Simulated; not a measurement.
# Dy4Rh8, r2SCAN: a self-consistent calculation at fixed positions

Program: an electronic-structure code (development build), plane waves with its own PAW datasets. The cell matches entry 1524290 of the Crystallography Open Database, at 0.994 times its volume per atom.

## Input

Lengths are in Å, energies in eV and positions fractional. Keys for the starting density, mixing and convergence are left out.

```yaml
crystal:
  lattice:
    - [3.73399182, 7.46798365, 3.73399182]
    - [3.73399182, 0.0, 3.73399182]
    - [-3.73399182, 0.0, 3.73399182]
  atoms:
    - { symbol: Dy, position: [0.0, 0.0, 0.0], spin: 5.0 }
    - { symbol: Dy, position: [0.5, 0.0, 0.5], spin: 5.0 }
    - { symbol: Dy, position: [0.25, 0.25, 0.0], spin: 5.0 }
    - { symbol: Dy, position: [0.75, 0.25, 0.5], spin: 5.0 }
    - { symbol: Rh, position: [0.125, 0.625, 0.5], spin: 1.0 }
    - { symbol: Rh, position: [0.625, 0.625, 0.0], spin: 1.0 }
    - { symbol: Rh, position: [0.375, 0.625, 0.75], spin: 1.0 }
    - { symbol: Rh, position: [0.875, 0.625, 0.25], spin: 1.0 }
    - { symbol: Rh, position: [0.375, 0.625, 0.25], spin: 1.0 }
    - { symbol: Rh, position: [0.875, 0.625, 0.75], spin: 1.0 }
    - { symbol: Rh, position: [0.125, 0.125, 0.5], spin: 1.0 }
    - { symbol: Rh, position: [0.625, 0.125, 0.0], spin: 1.0 }
kpoints:
  mp_grid: { grid: [3, 4, 4], shift: [0.5, 0.5, 0.0] }
magnetization:
  spin_polarized: true
scf:
  occupations: { method: fermi_dirac, width: 0.0604 }
hamiltonian:
  pseudopotentials: { kind: paw }
  xc: r2scan
basis:
  ecutwfc: 500
```

## Result

- Free energy: -93803.9557 eV per cell, -7816.9963 eV per atom (its zero depends on the PAW datasets)
- Energy extrapolated to zero smearing: -93803.8941 eV per cell
- Valence electrons: 216
- k-points at the start of the run: 24 (the crystal's symmetry wasn't imposed)
- Spin: collinear

Electrons near each atom are the smooth valence density's integral over a sphere (radii in Å: Dy 1.40, Rh 1.40). The spheres may overlap, only waves up to 11 Å⁻¹ are summed, and the values aren't ionic charges. The spin moments are the program's own, from other spheres that don't overlap.

| Atom | Electrons | Spin moment, μB |
|---|---|---|
| Dy 1 | 17.85 | 4.93 |
| Dy 2 | 17.85 | 4.93 |
| Dy 3 | 17.84 | 4.94 |
| Dy 4 | 17.84 | 4.93 |
| Rh 5 | 16.47 | -0.03 |
| Rh 6 | 16.47 | -0.04 |
| Rh 7 | 16.47 | -0.03 |
| Rh 8 | 16.47 | -0.04 |
| Rh 9 | 16.47 | -0.03 |
| Rh 10 | 16.47 | -0.04 |
| Rh 11 | 16.47 | -0.03 |
| Rh 12 | 16.47 | -0.04 |

Long-wave Fourier components of the smooth valence density, as its integral over the cell times exp(-iG·r), in electrons:

| h k l | d, Å | Re | Im |
|---|---|---|---|
| 0 1 0 | 4.312 | -7.25 | 7.25 |
| 1 0 1 | 4.312 | -7.24 | 7.25 |
| 1 0 -1 | 4.312 | -7.24 | 7.25 |
| 2 1 0 | 4.312 | -7.25 | -7.25 |
| 1 -1 1 | 2.640 | 45.1 | 0.01 |
| 1 -1 -1 | 2.640 | 45.1 | 0.01 |
| 3 1 1 | 2.640 | 45.1 | 0.00 |
| 3 1 -1 | 2.640 | 45.1 | 0.01 |
| 0 0 2 | 2.640 | 45.1 | 0.00 |
| 2 2 0 | 2.640 | 45.1 | 0.00 |
| 1 2 0 | 2.489 | -0.03 | -0.01 |
| 1 0 -2 | 2.489 | 0.03 | 0.00 |
| 2 -1 0 | 2.252 | 42.0 | -42.0 |
| 3 0 1 | 2.252 | 42.0 | 42.0 |

This state isn't known to be the ground state. An open f shell has many self-consistent states, and a run often ends in a higher one.
